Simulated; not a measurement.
# In2Lu6N2, LDA: a self-consistent calculation at fixed positions

Program: an electronic-structure code (development build), plane waves with its own PAW datasets. The cell is a slab in vacuum. It was generated, and needn't be a real material.

## Input

Lengths are in Å, energies in eV and positions fractional. Keys for the starting density, mixing and convergence are left out.

```yaml
crystal:
  lattice:
    - [4.634561, 0.0, 0.0]
    - [-0.063391, -4.65922, 0.0]
    - [0.0, 0.0, 20.172722]
  atoms:
    - { symbol: In, position: [0.000902, 0.001507, 0.060192] }
    - { symbol: In, position: [0.981413, 0.994544, 0.291466] }
    - { symbol: Lu, position: [0.494703, 0.979758, 0.173944] }
    - { symbol: Lu, position: [0.465247, 0.995171, 0.404253] }
    - { symbol: Lu, position: [0.002641, 0.511502, 0.175046] }
    - { symbol: Lu, position: [0.958159, 0.480185, 0.405945] }
    - { symbol: Lu, position: [0.494001, 0.491194, 0.057546] }
    - { symbol: Lu, position: [0.483276, 0.497929, 0.290313] }
    - { symbol: "N", position: [0.494394, 0.492301, 0.17454] }
    - { symbol: "N", position: [0.484219, 0.496044, 0.407895] }
kpoints:
  mp_grid: { grid: [4, 4, 1], shift: [0.0, 0.5, 0.0] }
magnetization:
  spin_polarized: false
scf:
  occupations: { method: fermi_dirac, width: 0.0195 }
  lower_state_search: "off"
hamiltonian:
  pseudopotentials: { kind: paw }
  xc: lda
basis:
  ecutwfc: 420
```

## Result

- Free energy: -98626.7286 eV per cell, -9862.6729 eV per atom (its zero depends on the PAW datasets)
- Energy extrapolated to zero smearing: -98626.7253 eV per cell
- Valence electrons: 186
- k-points at the start of the run: 8
- Spin: not polarised

Electrons near each atom are the smooth valence density's integral over a sphere (radii in Å: In 1.40, Lu 1.40, N 1.02). The spheres may overlap, only waves up to 11 Å⁻¹ are summed, and the values aren't ionic charges.

| Atom | Electrons |
|---|---|
| In 1 | 11.54 |
| In 2 | 11.64 |
| Lu 3 | 23.05 |
| Lu 4 | 22.95 |
| Lu 5 | 23.06 |
| Lu 6 | 22.99 |
| Lu 7 | 22.81 |
| Lu 8 | 23.03 |
| N 9 | 4.90 |
| N 10 | 4.83 |

Long-wave Fourier components of the smooth valence density, as its integral over the cell times exp(-iG·r), in electrons:

| h k l | d, Å | Re | Im |
|---|---|---|---|
| 0 0 1 | 20.173 | 5.33 | -129 |
| 0 0 2 | 10.086 | -15.9 | -0.49 |
| 0 0 3 | 6.724 | 0.23 | -47.6 |
| 0 0 4 | 5.043 | -29.6 | 18.2 |
| 0 1 0 | 4.659 | -29.7 | 0.74 |
| 1 0 0 | 4.634 | -29.8 | -2.53 |
| 0 1 1 | 4.540 | -3.48 | 22.3 |
| 0 1 -1 | 4.540 | -7.47 | -17.6 |
| 1 0 1 | 4.516 | -7.72 | 18.7 |
| 1 0 -1 | 4.516 | -3.56 | -21.7 |
| 0 1 2 | 4.230 | 6.24 | -2.44 |
| 0 1 -2 | 4.230 | -2.05 | -5.47 |
| 1 0 2 | 4.211 | 0.73 | 2.35 |
| 1 0 -2 | 4.211 | 3.60 | 0.05 |

This state isn't known to be the ground state.
